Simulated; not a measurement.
# Ba2Au4S4, a composed functional: a self-consistent calculation at fixed positions

Program: an electronic-structure code (development build), plane waves with its own PAW datasets. The cell matches entry 4345844 of the Crystallography Open Database, at 1.036 times its volume per atom.

## Input

Lengths are in Å, energies in eV and positions fractional. Keys for the starting density, mixing and convergence are left out.

```yaml
crystal:
  lattice:
    - [0.0, 6.465211, 0.0]
    - [6.465211, 0.0, 0.0]
    - [3.232605, 3.232605, -6.469137]
  atoms:
    - { symbol: Ba, position: [0.375, 0.625, 0.75] }
    - { symbol: Ba, position: [0.625, 0.375, 0.25] }
    - { symbol: Au, position: [0.0, 0.5, 0.5] }
    - { symbol: Au, position: [0.5, 0.0, 0.0] }
    - { symbol: Au, position: [0.0, 0.0, 0.5] }
    - { symbol: Au, position: [0.0, 0.0, 0.0] }
    - { symbol: S, position: [0.1303, 0.3803, 0.2394] }
    - { symbol: S, position: [0.3803, 0.1303, 0.7394] }
    - { symbol: S, position: [0.8697, 0.6197, 0.7606] }
    - { symbol: S, position: [0.6197, 0.8697, 0.2606] }
kpoints:
  mp_grid: { grid: [2, 2, 2], shift: [0, 0, 0] }
magnetization:
  spin_polarized: false
scf:
  occupations: { method: fermi_dirac }
hamiltonian:
  pseudopotentials: { kind: paw }
  xc:
    exchange: pbe
    correlation: pbe
    exx: { coeff: 0.394, omega: 0.262 }
basis:
  ecutwfc: 420
```

## Result

The hybrid ran on the mesh above. Its free energy and density were then corrected to a 3×3×3 mesh, by adding the change that a PBE run showed between the two meshes.

- Free energy: -68152.3439 eV per cell, -6815.2344 eV per atom (its zero depends on the PAW datasets)
- Valence electrons: 120
- k-points at the start of the run: 4
- Spin: not polarised

Electrons near each atom are the smooth valence density's integral over a sphere (radii in Å: Ba 1.40, Au 1.40, S 1.32). The spheres may overlap, only waves up to 11 Å⁻¹ are summed, and the values aren't ionic charges.

| Atom | Electrons |
|---|---|
| Ba 1 | 7.32 |
| Ba 2 | 7.32 |
| Au 3 | 17.93 |
| Au 4 | 17.93 |
| Au 5 | 17.93 |
| Au 6 | 17.93 |
| S 7 | 5.51 |
| S 8 | 5.51 |
| S 9 | 5.51 |
| S 10 | 5.51 |

Long-wave Fourier components of the smooth valence density, as its integral over the cell times exp(-iG·r), in electrons:

| h k l | d, Å | Re | Im |
|---|---|---|---|
| 0 1 0 | 5.783 | 22.7 | 0.00 |
| 0 1 1 | 5.783 | 22.7 | 0.00 |
| 1 0 0 | 5.783 | 22.7 | 0.00 |
| 1 0 1 | 5.783 | -22.7 | 0.00 |
| 1 1 0 | 3.733 | -4.73 | 0.00 |
| 1 -1 1 | 3.733 | 4.73 | 0.00 |
| 1 -1 -1 | 3.733 | -4.73 | 0.00 |
| 1 1 2 | 3.733 | 4.73 | 0.00 |
| 0 1 -1 | 3.588 | 32.2 | 0.00 |
| 1 0 -1 | 3.588 | -32.2 | 0.00 |
| 0 1 2 | 3.588 | 32.2 | 0.00 |
| 1 0 2 | 3.588 | 32.2 | 0.00 |
| 0 0 2 | 3.235 | 30.1 | 0.00 |
| 0 2 1 | 3.233 | 19.6 | 0.00 |

This state isn't known to be the ground state.
